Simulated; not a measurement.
# Mn2Cr4S8, r2SCAN: a self-consistent calculation at fixed positions

Program: an electronic-structure code (development build), plane waves with its own PAW datasets. The cell is a slab in vacuum. It was generated, and needn't be a real material.

## Input

Lengths are in Å, energies in eV and positions fractional. Keys for the starting density, mixing and convergence are left out.

```yaml
crystal:
  lattice:
    - [7.211852, 0.0, 0.0]
    - [3.566686, -6.143629, 0.0]
    - [0.0, 0.0, 22.33390049]
  atoms:
    - { symbol: Mn, position: [0.216597, 0.246944, 0.55091649] }
    - { symbol: Mn, position: [0.518191, 0.546885, 0.61941265] }
    - { symbol: Cr, position: [0.696546, 0.725089, 0.45021922] }
    - { symbol: Cr, position: [0.876942, 0.866805, 0.58867782] }
    - { symbol: Cr, position: [0.222394, 0.72126, 0.45266789] }
    - { symbol: Cr, position: [0.70264, 0.22295, 0.44870805] }
    - { symbol: S, position: [0.390133, 0.422873, 0.38058735] }
    - { symbol: S, position: [0.894196, 0.872745, 0.39732922] }
    - { symbol: S, position: [0.848223, 0.405551, 0.39434302] }
    - { symbol: S, position: [0.026085, 0.567041, 0.51581138] }
    - { symbol: S, position: [0.524649, 0.562957, 0.50516552] }
    - { symbol: S, position: [0.026231, 0.066116, 0.51481734] }
    - { symbol: S, position: [0.415932, 0.850775, 0.38567591] }
    - { symbol: S, position: [0.567405, 0.039827, 0.51647893] }
kpoints:
  mp_grid: { grid: [3, 3, 1], shift: [0.5, 0.5, 0.0] }
magnetization:
  spin_polarized: false
scf:
  occupations: { method: fermi_dirac, width: 0.0206 }
  lower_state_search: "off"
hamiltonian:
  pseudopotentials: { kind: paw }
  xc: r2scan
efield:
  axis: 3
  dipole_correction: true
  amplitude: -0.217
basis:
  ecutwfc: 500
```

## Result

- Free energy: -28572.4128 eV per cell, -2040.8866 eV per atom (its zero depends on the PAW datasets)
- Energy extrapolated to zero smearing: -28572.3953 eV per cell
- Valence electrons: 134
- k-points at the start of the run: 5
- Spin: not polarised

Electrons near each atom are the smooth valence density's integral over a sphere (radii in Å: Mn 1.40, Cr 1.40, S 1.32). The spheres may overlap, only waves up to 11 Å⁻¹ are summed, and the values aren't ionic charges.

| Atom | Electrons |
|---|---|
| Mn 1 | 14.39 |
| Mn 2 | 13.77 |
| Cr 3 | 13.44 |
| Cr 4 | 12.78 |
| Cr 5 | 13.32 |
| Cr 6 | 13.23 |
| S 7 | 5.06 |
| S 8 | 5.26 |
| S 9 | 5.15 |
| S 10 | 5.45 |
| S 11 | 5.44 |
| S 12 | 5.26 |
| S 13 | 5.12 |
| S 14 | 5.38 |

Long-wave Fourier components of the smooth valence density, as the integral over the cell of the density times exp(-iG·r), in electrons:

| h k l | d, Å | Re | Im |
|---|---|---|---|
| 0 0 1 | 22.334 | -118 | -3.79 |
| 0 0 2 | 11.167 | 77.8 | 6.82 |
| 0 0 3 | 7.445 | -31.2 | -8.96 |
| 1 0 0 | 6.237 | -8.24 | 10.9 |
| 1 1 0 | 6.202 | 12.7 | 8.14 |
| 0 1 0 | 6.144 | -8.26 | 14.9 |
| 1 0 1 | 6.007 | 7.94 | -9.32 |
| 1 0 -1 | 6.007 | 2.35 | -8.97 |
| 1 1 1 | 5.976 | -10.2 | -8.61 |
| 1 1 -1 | 5.976 | -7.91 | -6.67 |
| 0 1 1 | 5.924 | 7.05 | -14.1 |
| 0 1 -1 | 5.924 | 3.62 | -10.2 |
| 0 0 4 | 5.583 | -4.32 | 10.8 |
| 1 0 2 | 5.445 | -4.75 | 2.76 |

This state isn't known to be the ground state. Spin polarisation was switched off, and a magnetic state may lie much lower.
